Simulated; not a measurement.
# F6KYCs2, LDA: a self-consistent calculation at fixed positions

Program: an electronic-structure code (development build), plane waves with its own PAW datasets. The cell is strained, with displaced atoms. It was generated, and needn't be a real material.

## Input

Lengths are in Å, energies in eV and positions fractional. Keys for the starting density, mixing and convergence are left out.

```yaml
crystal:
  lattice:
    - [0.041995, 4.718128, 4.656156]
    - [4.639243, -0.029688, 4.727839]
    - [4.538229, 4.688797, 0.071326]
  atoms:
    - { symbol: F, position: [0.763488, 0.238146, 0.210775] }
    - { symbol: F, position: [0.21814, 0.754127, 0.226368] }
    - { symbol: F, position: [0.225669, 0.812047, 0.758923] }
    - { symbol: F, position: [0.78377, 0.22157, 0.740736] }
    - { symbol: F, position: [0.221979, 0.234191, 0.769616] }
    - { symbol: F, position: [0.776387, 0.755718, 0.227077] }
    - { symbol: K, position: [0.503923, 0.508668, 0.514058] }
    - { symbol: "Y", position: [0.006623, 0.03421, 0.967686] }
    - { symbol: Cs, position: [0.255897, 0.231611, 0.248401] }
    - { symbol: Cs, position: [0.769889, 0.74419, 0.742303] }
kpoints:
  mp_grid: { grid: [4, 4, 4], shift: [0.0, 0.0, 0.5] }
magnetization:
  spin_polarized: false
scf:
  occupations: { method: fermi_dirac }
  lower_state_search: "off"
hamiltonian:
  pseudopotentials: { kind: paw }
  xc: lda
basis:
  ecutwfc: 420
```

## Result

- Free energy: -21030.2269 eV per cell, -2103.0227 eV per atom (its zero depends on the PAW datasets)
- Energy extrapolated to zero smearing: -21030.2269 eV per cell
- Valence electrons: 80
- k-points at the start of the run: 32
- Spin: not polarised

Electrons near each atom are the smooth valence density's integral over a sphere (radii in Å: F 0.96, K 1.40, Y 1.40, Cs 1.40). The spheres may overlap, only waves up to 11 Å⁻¹ are summed, and the values aren't ionic charges.

| Atom | Electrons |
|---|---|
| F 1 | 6.71 |
| F 2 | 6.66 |
| F 3 | 6.74 |
| F 4 | 6.70 |
| F 5 | 6.75 |
| F 6 | 6.66 |
| K 7 | 7.93 |
| Y 8 | 9.58 |
| Cs 9 | 6.67 |
| Cs 10 | 6.67 |

Long-wave Fourier components of the smooth valence density, as its integral over the cell times exp(-iG·r), in electrons:

| h k l | d, Å | Re | Im |
|---|---|---|---|
| 0 1 0 | 5.444 | 6.58 | -1.56 |
| 1 1 1 | 5.398 | 7.11 | 1.09 |
| 1 0 0 | 5.331 | 8.06 | -0.10 |
| 0 0 1 | 5.286 | 4.94 | 2.39 |
| 1 0 1 | 4.718 | 16.6 | 1.68 |
| 1 1 0 | 4.655 | 16.3 | -3.53 |
| 0 1 1 | 4.566 | 17.1 | 1.45 |
| 2 1 1 | 3.314 | 7.98 | -4.35 |
| 0 1 -1 | 3.313 | 6.36 | -4.71 |
| 1 2 1 | 3.311 | 7.94 | 1.84 |
| 1 -1 0 | 3.302 | 8.14 | -1.42 |
| 1 1 2 | 3.260 | 8.07 | -3.29 |
| 1 0 -1 | 3.210 | 6.96 | -2.27 |
| 1 -1 1 | 2.851 | -1.57 | 2.68 |

This state isn't known to be the ground state.
